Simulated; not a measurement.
# In2Be4Ge4, a composed functional: a self-consistent calculation at fixed positions

Program: an electronic-structure code (development build), plane waves with its own PAW datasets. The cell is a known structure type with other elements put in, at an estimated volume. It was generated, and needn't be a real material.

## Input

Lengths are in Å, energies in eV and positions fractional. Keys for the starting density, mixing and convergence are left out.

```yaml
crystal:
  lattice:
    - [6.438813, 0.0, 0.0]
    - [0.0, 6.438813, 0.0]
    - [0.0, 0.0, 3.729795]
  atoms:
    - { symbol: In, position: [0.0, 0.0, 0.0] }
    - { symbol: In, position: [0.5, 0.5, 0.0] }
    - { symbol: Be, position: [0.17965, 0.67965, 0.5] }
    - { symbol: Be, position: [0.32035, 0.17965, 0.5] }
    - { symbol: Be, position: [0.82035, 0.32035, 0.5] }
    - { symbol: Be, position: [0.67965, 0.82035, 0.5] }
    - { symbol: Ge, position: [0.38192, 0.88192, 0.0] }
    - { symbol: Ge, position: [0.11808, 0.38192, 0.0] }
    - { symbol: Ge, position: [0.61808, 0.11808, 0.0] }
    - { symbol: Ge, position: [0.88192, 0.61808, 0.0] }
kpoints:
  mp_grid: { grid: [3, 3, 5], shift: [0.0, 0.0, 0.5] }
magnetization:
  spin_polarized: false
scf:
  occupations: { method: fermi_dirac, width: 0.0177 }
  lower_state_search: "off"
hamiltonian:
  pseudopotentials: { kind: paw }
  xc: { exchange: r2scan, correlation: pbe }
basis:
  ecutwfc: 500
```

## Result

- Free energy: -28796.5160 eV per cell, -2879.6516 eV per atom (its zero depends on the PAW datasets)
- Energy extrapolated to zero smearing: -28796.5118 eV per cell
- Valence electrons: 90
- k-points at the start of the run: 9
- Spin: not polarised

Electrons near each atom are the smooth valence density's integral over a sphere (radii in Å: In 1.40, Be 1.31, Ge 1.40). The spheres may overlap, only waves up to 11 Å⁻¹ are summed, and the values aren't ionic charges.

| Atom | Electrons |
|---|---|
| In 1 | 11.71 |
| In 2 | 11.71 |
| Be 3 | 1.51 |
| Be 4 | 1.51 |
| Be 5 | 1.51 |
| Be 6 | 1.51 |
| Ge 7 | 13.37 |
| Ge 8 | 13.37 |
| Ge 9 | 13.37 |
| Ge 10 | 13.37 |

Long-wave Fourier components of the smooth valence density, as its integral over the cell times exp(-iG·r), in electrons:

| h k l | d, Å | Re | Im |
|---|---|---|---|
| 1 1 0 | 4.553 | -6.26 | 0.00 |
| 1 -1 0 | 4.553 | -6.26 | 0.00 |
| 0 0 1 | 3.730 | 57.9 | 0.00 |
| 0 2 0 | 3.219 | 17.9 | 0.00 |
| 2 0 0 | 3.219 | 17.9 | 0.00 |
| 1 1 1 | 2.885 | -5.69 | 0.00 |
| 1 1 -1 | 2.885 | -5.69 | 0.00 |
| 1 -1 1 | 2.885 | -5.69 | 0.00 |
| 1 -1 -1 | 2.885 | -5.69 | 0.00 |
| 1 2 0 | 2.880 | 24.4 | 0.00 |
| 1 -2 0 | 2.880 | -24.4 | 0.00 |
| 2 1 0 | 2.880 | -24.4 | 0.00 |
| 2 -1 0 | 2.880 | 24.4 | 0.00 |
| 0 2 1 | 2.437 | 15.7 | 0.00 |

This state isn't known to be the ground state.
